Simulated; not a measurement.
# FeVCl5, r2SCAN: a self-consistent calculation at fixed positions

Program: an electronic-structure code (development build), plane waves with its own PAW datasets. The cell is a known structure type with other elements put in, at an estimated volume. It was generated, and needn't be a real material.

## Input

Lengths are in Å, energies in eV and positions fractional. Keys for the starting density, mixing and convergence are left out.

```yaml
crystal:
  lattice:
    - [0.0, 0.0, 4.451679]
    - [4.648209, -3.881172, 2.225839]
    - [4.648209, 3.881172, -2.225839]
  atoms:
    - { symbol: Fe, position: [0.0, 0.0, 0.0] }
    - { symbol: V, position: [0.0, 0.5, 0.5] }
    - { symbol: Cl, position: [0.0, 0.742, 0.742] }
    - { symbol: Cl, position: [0.0, 0.258, 0.258] }
    - { symbol: Cl, position: [0.5, 0.5, 0.5] }
    - { symbol: Cl, position: [0.709, 0.791, 0.209] }
    - { symbol: Cl, position: [0.291, 0.209, 0.791] }
kpoints:
  mp_grid: { grid: [5, 3, 3], shift: [0.5, 0.5, 0.5] }
magnetization:
  spin_polarized: false
scf:
  occupations: { method: fermi_dirac }
  lower_state_search: "off"
hamiltonian:
  pseudopotentials: { kind: paw }
  xc: r2scan
basis:
  ecutwfc: 500
```

## Result

- Free energy: -12825.1774 eV per cell, -1832.1682 eV per atom (its zero depends on the PAW datasets)
- Energy extrapolated to zero smearing: -12825.0620 eV per cell
- Valence electrons: 64
- k-points at the start of the run: 16
- Spin: not polarised

Electrons near each atom are the smooth valence density's integral over a sphere (radii in Å: Fe 1.40, V 1.40, Cl 1.28). The spheres may overlap, only waves up to 11 Å⁻¹ are summed, and the values aren't ionic charges.

| Atom | Electrons |
|---|---|
| Fe 1 | 14.96 |
| V 2 | 12.69 |
| Cl 3 | 6.29 |
| Cl 4 | 6.29 |
| Cl 5 | 6.39 |
| Cl 6 | 6.26 |
| Cl 7 | 6.26 |

Long-wave Fourier components of the smooth valence density, as its integral over the cell times exp(-iG·r), in electrons:

| h k l | d, Å | Re | Im |
|---|---|---|---|
| 0 0 1 | 5.958 | -0.35 | 0.00 |
| 0 1 0 | 5.958 | -0.35 | 0.00 |
| 0 1 1 | 4.648 | 28.9 | 0.00 |
| 1 0 -1 | 4.015 | -2.07 | 0.00 |
| 1 1 0 | 4.015 | -2.07 | 0.00 |
| 0 1 -1 | 3.881 | 28.0 | 0.00 |
| 1 0 0 | 3.862 | 24.5 | 0.00 |
| 1 1 -1 | 3.862 | 24.5 | 0.00 |
| 0 0 2 | 2.979 | 10.0 | 0.00 |
| 0 2 0 | 2.979 | 10.0 | 0.00 |
| 1 1 1 | 2.970 | 7.45 | 0.00 |
| 1 -1 -1 | 2.970 | 7.45 | 0.00 |
| 1 0 -2 | 2.970 | 7.45 | 0.00 |
| 1 2 0 | 2.970 | 7.45 | 0.00 |

This state isn't known to be the ground state.
